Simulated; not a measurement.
# Mn2Li2P2, r2SCANh: a self-consistent calculation at fixed positions

Program: an electronic-structure code (development build), plane waves with its own PAW datasets. The cell is a known structure type with other elements put in, at an estimated volume. It was generated, and needn't be a real material.

## Input

Lengths are in Å, energies in eV and positions fractional. Keys for the starting density, mixing and convergence are left out.

```yaml
crystal:
  lattice:
    - [3.69742765, 0.0, 0.0]
    - [0.0, 3.69742765, 0.0]
    - [0.0, 0.0, 6.63201678]
  atoms:
    - { symbol: Mn, position: [0.0, 0.0, 0.0], spin: 4.5 }
    - { symbol: Mn, position: [0.5, 0.5, 0.0], spin: -4.5 }
    - { symbol: Li, position: [0.5, 0.0, 0.644] }
    - { symbol: Li, position: [0.0, 0.5, 0.356] }
    - { symbol: P, position: [0.5, 0.0, 0.188] }
    - { symbol: P, position: [0.0, 0.5, 0.812] }
kpoints:
  mp_grid: { grid: [5, 5, 3], shift: [0, 0, 0] }
magnetization:
  spin_polarized: true
scf:
  occupations: { method: gaussian, width: 0.0507 }
hamiltonian:
  pseudopotentials: { kind: paw }
  xc: r2scanh
basis:
  ecutwfc: 500
```

## Result

- Free energy: -9738.2221 eV per cell, -1623.0370 eV per atom (its zero depends on the PAW datasets)
- Energy extrapolated to zero smearing: -9738.2221 eV per cell
- Valence electrons: 46
- k-points at the start of the run: 12
- Spin: collinear
- Total spin moment of the cell: about 0.0 μB

Electrons near each atom are the smooth valence density's integral over a sphere (radii in Å: Mn 1.40, Li 1.40, P 1.39). The spheres may overlap, only waves up to 11 Å⁻¹ are summed, and the values aren't ionic charges. The spin moments are the program's own, from other spheres that don't overlap.

| Atom | Electrons | Spin moment, μB |
|---|---|---|
| Mn 1 | 15.23 | 3.13 |
| Mn 2 | 15.23 | -3.13 |
| Li 3 | 2.53 | 0.00 |
| Li 4 | 2.53 | 0.00 |
| P 5 | 5.18 | 0.00 |
| P 6 | 5.18 | 0.00 |

Long-wave Fourier components of the smooth valence density, as its integral over the cell times exp(-iG·r), in electrons:

| h k l | d, Å | Re | Im |
|---|---|---|---|
| 0 0 1 | 6.632 | 27.5 | 0.00 |
| 0 0 2 | 3.316 | 17.9 | 0.00 |
| 0 1 1 | 3.229 | 0.00 | -0.98 |
| 0 1 -1 | 3.229 | 0.00 | 0.98 |
| 1 0 1 | 3.229 | 0.00 | 0.98 |
| 1 0 -1 | 3.229 | 0.00 | -0.98 |
| 1 1 0 | 2.615 | 12.9 | 0.00 |
| 1 -1 0 | 2.615 | 12.9 | 0.00 |
| 0 1 2 | 2.469 | 0.00 | -4.68 |
| 0 1 -2 | 2.469 | 0.00 | 4.68 |
| 1 0 2 | 2.469 | 0.00 | 4.68 |
| 1 0 -2 | 2.469 | 0.00 | -4.68 |
| 1 1 1 | 2.432 | 19.2 | 0.00 |
| 1 1 -1 | 2.432 | 19.2 | 0.00 |

This state isn't known to be the ground state.
